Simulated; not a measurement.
# H6Cs2Be2, a composed functional: a self-consistent calculation at fixed positions

Program: an electronic-structure code (development build), plane waves with its own PAW datasets. The cell is strained, with displaced atoms. It was generated, and needn't be a real material.

## Input

Lengths are in Å, energies in eV and positions fractional. Keys for the starting density, mixing and convergence are left out.

```yaml
crystal:
  lattice:
    - [5.141125, -0.046216, 0.113209]
    - [-0.053824, 6.272126, -0.103135]
    - [-2.275612, -0.107711, 7.30773]
  atoms:
    - { symbol: H, position: [0.889587, 0.266244, 0.642311] }
    - { symbol: H, position: [0.076669, 0.747593, 0.359623] }
    - { symbol: Cs, position: [0.185915, 0.743021, 0.779648] }
    - { symbol: Cs, position: [0.833736, 0.25562, 0.237735] }
    - { symbol: H, position: [0.694684, 0.44328, 0.823] }
    - { symbol: H, position: [0.315469, 0.956594, 0.185899] }
    - { symbol: H, position: [0.312237, 0.542446, 0.167133] }
    - { symbol: H, position: [0.683359, 0.041197, 0.826849] }
    - { symbol: Be, position: [0.766465, 0.250501, 0.770566] }
    - { symbol: Be, position: [0.242552, 0.752896, 0.243654] }
kpoints:
  mp_grid: { grid: [4, 3, 3], shift: [0.5, 0.0, 0.0] }
magnetization:
  spin_polarized: false
scf:
  occupations: { method: fermi_dirac, width: 0.0136 }
  lower_state_search: "off"
hamiltonian:
  pseudopotentials: { kind: paw }
  xc: { exchange: { rpw86: 0.7, pbe: 0.3 }, correlation: pbesol }
basis:
  ecutwfc: 420
```

## Result

- Free energy: -11727.3654 eV per cell, -1172.7365 eV per atom (its zero depends on the PAW datasets)
- Energy extrapolated to zero smearing: -11727.3654 eV per cell
- Valence electrons: 28
- k-points at the start of the run: 18
- Spin: not polarised

Electrons near each atom are the smooth valence density's integral over a sphere (radii in Å: H 0.66, Cs 1.40, Be 1.31). The spheres may overlap, only waves up to 11 Å⁻¹ are summed, and the values aren't ionic charges.

| Atom | Electrons |
|---|---|
| H 1 | 0.74 |
| H 2 | 0.71 |
| Cs 3 | 6.66 |
| Cs 4 | 6.66 |
| H 5 | 0.72 |
| H 6 | 0.69 |
| H 7 | 0.67 |
| H 8 | 0.68 |
| Be 9 | 2.32 |
| Be 10 | 2.10 |

Long-wave Fourier components of the smooth valence density, as its integral over the cell times exp(-iG·r), in electrons:

| h k l | d, Å | Re | Im |
|---|---|---|---|
| 0 0 1 | 7.353 | 2.74 | -0.10 |
| 0 1 0 | 6.269 | -0.60 | -0.09 |
| 1 0 0 | 4.941 | 5.45 | -0.09 |
| 0 1 -1 | 4.851 | 6.17 | 0.65 |
| 1 0 -1 | 4.755 | -4.56 | 0.08 |
| 0 1 1 | 4.694 | -6.11 | 0.30 |
| 1 -1 0 | 3.931 | -12.4 | 0.38 |
| 1 1 0 | 3.832 | 11.4 | -0.42 |
| 1 -1 -1 | 3.796 | -3.58 | 0.52 |
| 1 1 -1 | 3.781 | 4.19 | -0.09 |
| 0 0 2 | 3.676 | -12.3 | 1.04 |
| 1 0 1 | 3.659 | 0.60 | -0.92 |
| 1 0 -2 | 3.441 | -2.84 | -0.37 |
| 0 1 -2 | 3.219 | 2.58 | 0.06 |

This state isn't known to be the ground state.
